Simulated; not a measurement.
# S3Yb2, r2SCAN: a self-consistent calculation at fixed positions

Program: an electronic-structure code (development build), plane waves with its own PAW datasets. The system is an isolated atom, molecule or cluster in a periodic box.

## Input

Lengths are in Å, energies in eV and positions fractional. Keys for the starting density, mixing and convergence are left out.

```yaml
crystal:
  lattice:
    - [13.2142, 0.0, 0.0]
    - [0.0, 13.2142, 0.0]
    - [0.0, 0.0, 13.2142]
  atoms:
    - { symbol: S, position: [0.5, 0.5, 0.5] }
    - { symbol: Yb, position: [0.649385428, 0.368501016, 0.451349324], spin: 1 }
    - { symbol: S, position: [0.649385428, 0.471492873, 0.271824396] }
    - { symbol: Yb, position: [0.5, 0.602991858, 0.320475072], spin: 1 }
    - { symbol: S, position: [0.649385428, 0.301077312, 0.644802554] }
kpoints:
  mp_grid: { grid: [1, 1, 1], shift: [0.0, 0.0, 0.0] }
magnetization:
  spin_polarized: true
scf:
  occupations: { method: fermi_dirac, width: 0.0789 }
hamiltonian:
  pseudopotentials: { kind: paw }
  xc: r2scan
basis:
  ecutwfc: 500
```

## Result

- Free energy: -30330.0733 eV per cell, -6066.0147 eV per atom (its zero depends on the PAW datasets)
- Energy extrapolated to zero smearing: -30330.0295 eV per cell
- Valence electrons: 66
- k-points at the start of the run: 1
- Spin: collinear
- Total spin moment of the cell: about 2.0 μB

Electrons near each atom are the smooth valence density's integral over a sphere (radii in Å: S 1.32, Yb 1.40). The spheres may overlap, only waves up to 11 Å⁻¹ are summed, and the values aren't ionic charges. The spin moments are the program's own, from other spheres that don't overlap.

| Atom | Electrons | Spin moment, μB |
|---|---|---|
| S 1 | 5.20 | 0.12 |
| Yb 2 | 21.89 | 0.42 |
| S 3 | 5.22 | 0.14 |
| Yb 4 | 21.96 | 0.21 |
| S 5 | 5.01 | 0.69 |

Long-wave Fourier components of the smooth valence density, as its integral over the cell times exp(-iG·r), in electrons:

| h k l | d, Å | Re | Im |
|---|---|---|---|
| 0 0 1 | 13.214 | -42.3 | -28.6 |
| 0 1 0 | 13.214 | -48.1 | -10.0 |
| 1 0 0 | 13.214 | -49.8 | 28.4 |
| 0 1 1 | 9.344 | 40.4 | 38.4 |
| 0 1 -1 | 9.344 | 19.6 | -11.7 |
| 1 0 1 | 9.344 | 37.3 | 4.20 |
| 1 0 -1 | 9.344 | 24.2 | -45.3 |
| 1 1 0 | 9.344 | 55.7 | -18.2 |
| 1 -1 0 | 9.344 | 18.9 | -18.8 |
| 1 1 1 | 7.629 | -55.4 | -14.7 |
| 1 1 -1 | 7.629 | -19.8 | 29.6 |
| 1 -1 1 | 7.629 | -4.03 | -1.45 |
| 1 -1 -1 | 7.629 | -11.4 | 37.9 |
| 0 0 2 | 6.607 | 2.94 | 25.0 |

This state isn't known to be the ground state.
